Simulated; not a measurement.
# O12Cd2V4, PBE +U: a self-consistent calculation at fixed positions

Program: an electronic-structure code (development build), plane waves with its own PAW datasets. The cell matches entry 1527174 of the Crystallography Open Database, at 0.990 times its volume per atom.

## Input

Lengths are in Å, energies in eV and positions fractional. Keys for the starting density, mixing and convergence are left out.

```yaml
crystal:
  lattice:
    - [9.3275636, 0.0, 0.0]
    - [7.26974899, -1.77800764, -6.45000176]
    - [7.26974899, 1.77800764, -6.45000176]
  atoms:
    - { symbol: O, position: [0.02485, 0.28115, 0.28115] }
    - { symbol: O, position: [0.52485, 0.78115, 0.78115] }
    - { symbol: O, position: [0.47515, 0.21885, 0.21885] }
    - { symbol: O, position: [0.97515, 0.71885, 0.71885] }
    - { symbol: Cd, position: [0.0, 0.0, 0.0] }
    - { symbol: Cd, position: [0.5, 0.5, 0.5] }
    - { symbol: V, position: [0.00785, 0.18015, 0.18015] }
    - { symbol: V, position: [0.50785, 0.68015, 0.68015] }
    - { symbol: V, position: [0.49215, 0.31985, 0.31985] }
    - { symbol: V, position: [0.99215, 0.81985, 0.81985] }
    - { symbol: O, position: [0.26775, 0.06325, 0.06325] }
    - { symbol: O, position: [0.76775, 0.56325, 0.56325] }
    - { symbol: O, position: [0.23225, 0.43675, 0.43675] }
    - { symbol: O, position: [0.73225, 0.93675, 0.93675] }
    - { symbol: O, position: [0.3758, 0.6512, 0.6512] }
    - { symbol: O, position: [0.8758, 0.1512, 0.1512] }
    - { symbol: O, position: [0.1242, 0.8488, 0.8488] }
    - { symbol: O, position: [0.6242, 0.3488, 0.3488] }
kpoints:
  mp_grid: { grid: [3, 5, 5], shift: [0.5, 0.0, 0.0] }
magnetization:
  spin_polarized: true
scf:
  occupations: { method: fermi_dirac }
hamiltonian:
  pseudopotentials: { kind: paw }
  xc: pbe
  hubbard:
    projectors: all-electron-ortho-atomic
    sites: [{ species: V, l: d, u: 2.98, j: 0.6 }]
basis:
  ecutwfc: 420
```

## Result

- Free energy: -34965.1404 eV per cell, -1942.5078 eV per atom (its zero depends on the PAW datasets)
- Energy extrapolated to zero smearing: -34965.1404 eV per cell
- Valence electrons: 164
- k-points at the start of the run: 24
- Spin: collinear, with every site's spin moment under 0.01 μB

Electrons near each atom are the smooth valence density's integral over a sphere (radii in Å: O 0.95, Cd 1.40, V 1.40). The spheres may overlap, only waves up to 11 Å⁻¹ are summed, and the values aren't ionic charges.

| Atom | Electrons |
|---|---|
| O 1 | 5.78 |
| O 2 | 5.78 |
| O 3 | 5.78 |
| O 4 | 5.78 |
| Cd 5 | 18.68 |
| Cd 6 | 18.68 |
| V 7 | 14.27 |
| V 8 | 14.27 |
| V 9 | 14.27 |
| V 10 | 14.27 |
| O 11 | 5.72 |
| O 12 | 5.72 |
| O 13 | 5.72 |
| O 14 | 5.72 |
| O 15 | 5.70 |
| O 16 | 5.70 |
| O 17 | 5.70 |
| O 18 | 5.70 |

Long-wave Fourier components of the smooth valence density, as its integral over the cell times exp(-iG·r), in electrons:

| h k l | d, Å | Re | Im |
|---|---|---|---|
| 0 1 1 | 6.450 | -5.56 | 0.00 |
| 2 2 2 | 4.443 | 30.5 | 0.00 |
| 2 1 1 | 4.324 | -3.33 | 0.00 |
| 1 1 0 | 3.289 | 44.3 | 0.00 |
| 1 0 1 | 3.289 | 44.3 | 0.00 |
| 2 3 3 | 3.229 | 60.5 | 0.00 |
| 0 2 2 | 3.225 | 19.7 | 0.00 |
| 1 2 1 | 3.115 | -18.3 | 0.00 |
| 1 1 2 | 3.115 | -18.3 | 0.00 |
| 2 0 0 | 3.095 | 60.1 | 0.00 |
| 1 0 -1 | 2.774 | 41.6 | 0.00 |
| 1 -1 0 | 2.774 | 41.6 | 0.00 |
| 1 2 3 | 2.486 | 9.03 | 0.00 |
| 1 3 2 | 2.486 | 9.03 | 0.00 |

This state isn't known to be the ground state.
